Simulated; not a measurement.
# V2Cl2O2, r2SCANh: a self-consistent calculation at fixed positions

Program: an electronic-structure code (development build), plane waves with its own PAW datasets. The cell is strained, with displaced atoms. It was generated, and needn't be a real material.

## Input

Lengths are in Å, energies in eV and positions fractional. Keys for the starting density, mixing and convergence are left out.

```yaml
crystal:
  lattice:
    - [3.736126, 0.007258, -0.118004]
    - [0.006337, 3.34134, 0.100328]
    - [-0.246934, 0.240483, 7.913953]
  atoms:
    - { symbol: V, position: [0.020194, 0.512448, 0.118739], spin: 2.0 }
    - { symbol: V, position: [0.522586, 0.978648, 0.890027], spin: 2.0 }
    - { symbol: Cl, position: [0.020326, 0.05254, 0.333758] }
    - { symbol: Cl, position: [0.519622, 0.493477, 0.671498] }
    - { symbol: O, position: [0.000768, 0.018601, 0.955897] }
    - { symbol: O, position: [0.479817, 0.512966, 0.040008] }
kpoints:
  mp_grid: { grid: [3, 3, 1], shift: [0, 0, 0] }
magnetization:
  spin_polarized: true
scf:
  occupations: { method: cold, width: 0.0954 }
hamiltonian:
  pseudopotentials: { kind: paw }
  xc: r2scanh
basis:
  ecutwfc: 500
```

## Result

The hybrid ran on the mesh above. Its free energy and density were then corrected to a 5×5×3 mesh, by adding the change that an r2SCAN run showed between the two meshes.

- Free energy: -9144.4669 eV per cell, -1524.0778 eV per atom (its zero depends on the PAW datasets)
- Valence electrons: 52
- k-points at the start of the run: 5
- Spin: collinear
- Total spin moment of the cell: about 4.0 μB

Electrons near each atom are the smooth valence density's integral over a sphere (radii in Å: V 1.40, Cl 1.28, O 0.95). The spheres may overlap, only waves up to 11 Å⁻¹ are summed, and the values aren't ionic charges. The spin moments are the program's own, from other spheres that don't overlap.

| Atom | Electrons | Spin moment, μB |
|---|---|---|
| V 1 | 12.59 | 1.48 |
| V 2 | 12.76 | 1.44 |
| Cl 3 | 6.30 | 0.00 |
| Cl 4 | 6.28 | 0.00 |
| O 5 | 5.84 | 0.00 |
| O 6 | 5.86 | 0.01 |

Long-wave Fourier components of the smooth valence density, as its integral over the cell times exp(-iG·r), in electrons:

| h k l | d, Å | Re | Im |
|---|---|---|---|
| 0 0 1 | 7.891 | 22.8 | -0.21 |
| 0 0 2 | 3.946 | 6.48 | 0.23 |
| 1 0 0 | 3.731 | 0.05 | -0.51 |
| 1 0 -1 | 3.458 | 2.25 | 16.0 |
| 0 1 0 | 3.337 | -0.30 | 0.18 |
| 1 0 1 | 3.294 | -2.97 | -16.2 |
| 0 1 1 | 3.142 | -0.75 | 8.92 |
| 0 1 -1 | 3.009 | 1.16 | -5.20 |
| 1 0 -2 | 2.800 | 0.92 | 5.46 |
| 0 0 3 | 2.631 | 3.22 | 0.64 |
| 1 0 2 | 2.629 | -2.41 | -6.28 |
| 0 1 2 | 2.627 | 1.63 | 24.1 |
| 1 1 0 | 2.495 | -1.49 | -0.12 |
| 1 -1 0 | 2.479 | -1.31 | 3.71 |

This state isn't known to be the ground state. A hybrid can settle in a wrong state on a partly filled d or f shell, so these values are doubtful.
